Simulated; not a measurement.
# V2O6La2, r2SCAN +U: a self-consistent calculation at fixed positions

Program: an electronic-structure code (development build), plane waves with its own PAW datasets. The cell is a known structure type with other elements put in, at an estimated volume. It was generated, and needn't be a real material.

## Input

Lengths are in Å, energies in eV and positions fractional. Keys for the starting density, mixing and convergence are left out.

```yaml
crystal:
  lattice:
    - [4.11091735, 0.0, 0.0]
    - [0.0, 4.11091735, 0.0]
    - [0.0, 0.0, 8.2218347]
  atoms:
    - { symbol: V, position: [0.0, 0.0, 0.0], spin: 2.0 }
    - { symbol: V, position: [0.0, 0.0, 0.5], spin: -2.0 }
    - { symbol: O, position: [0.5, 0.0, 0.0] }
    - { symbol: O, position: [0.5, 0.0, 0.5] }
    - { symbol: O, position: [0.0, 0.5, 0.0] }
    - { symbol: O, position: [0.0, 0.5, 0.5] }
    - { symbol: O, position: [0.0, 0.0, 0.25] }
    - { symbol: O, position: [0.0, 0.0, 0.75] }
    - { symbol: La, position: [0.5, 0.5, 0.25] }
    - { symbol: La, position: [0.5, 0.5, 0.75] }
kpoints:
  mp_grid: { grid: [5, 5, 3], shift: [0.5, 0.5, 0.0] }
magnetization:
  spin_polarized: true
scf:
  occupations: { method: fermi_dirac }
hamiltonian:
  pseudopotentials: { kind: paw }
  xc: r2scan
  hubbard:
    projectors: all-electron-ortho-atomic
    sites: [{ species: V, l: d, u_eff: 6.83 }]
basis:
  ecutwfc: 500
```

## Result

- Free energy: -21783.0974 eV per cell, -2178.3097 eV per atom (its zero depends on the PAW datasets)
- Energy extrapolated to zero smearing: -21783.0974 eV per cell
- Valence electrons: 84
- k-points at the start of the run: 38 (the crystal's symmetry wasn't imposed)
- Spin: collinear
- Total spin moment of the cell: about 0.0 μB

Electrons near each atom are the smooth valence density's integral over a sphere (radii in Å: V 1.40, O 0.95, La 1.40). The spheres may overlap, only waves up to 11 Å⁻¹ are summed, and the values aren't ionic charges. The spin moments are the program's own, from other spheres that don't overlap.

| Atom | Electrons | Spin moment, μB |
|---|---|---|
| V 1 | 12.38 | 1.62 |
| V 2 | 12.38 | -1.62 |
| O 3 | 5.71 | 0.00 |
| O 4 | 5.71 | 0.00 |
| O 5 | 5.71 | 0.00 |
| O 6 | 5.71 | 0.00 |
| O 7 | 5.71 | 0.00 |
| O 8 | 5.71 | 0.00 |
| La 9 | 7.94 | 0.00 |
| La 10 | 7.94 | 0.00 |

Long-wave Fourier components of the smooth valence density, as the integral over the cell of the density times exp(-iG·r), in electrons:

| h k l | d, Å | Re | Im |
|---|---|---|---|
| 0 0 2 | 4.111 | 18.2 | 0.00 |
| 0 1 0 | 4.111 | 18.2 | 0.00 |
| 1 0 0 | 4.111 | 18.2 | 0.00 |
| 1 0 1 | 3.677 | -0.04 | 0.00 |
| 1 0 -1 | 3.677 | 0.04 | 0.00 |
| 0 1 2 | 2.907 | 14.5 | 0.00 |
| 0 1 -2 | 2.907 | 14.4 | 0.00 |
| 1 0 2 | 2.907 | 14.4 | 0.00 |
| 1 0 -2 | 2.907 | 14.4 | 0.00 |
| 1 1 0 | 2.907 | 14.4 | 0.00 |
| 1 -1 0 | 2.907 | 14.4 | 0.00 |
| 1 1 1 | 2.741 | -0.09 | 0.00 |
| 1 1 -1 | 2.741 | -0.05 | 0.00 |
| 1 -1 1 | 2.741 | 0.05 | 0.00 |

This state isn't known to be the ground state.
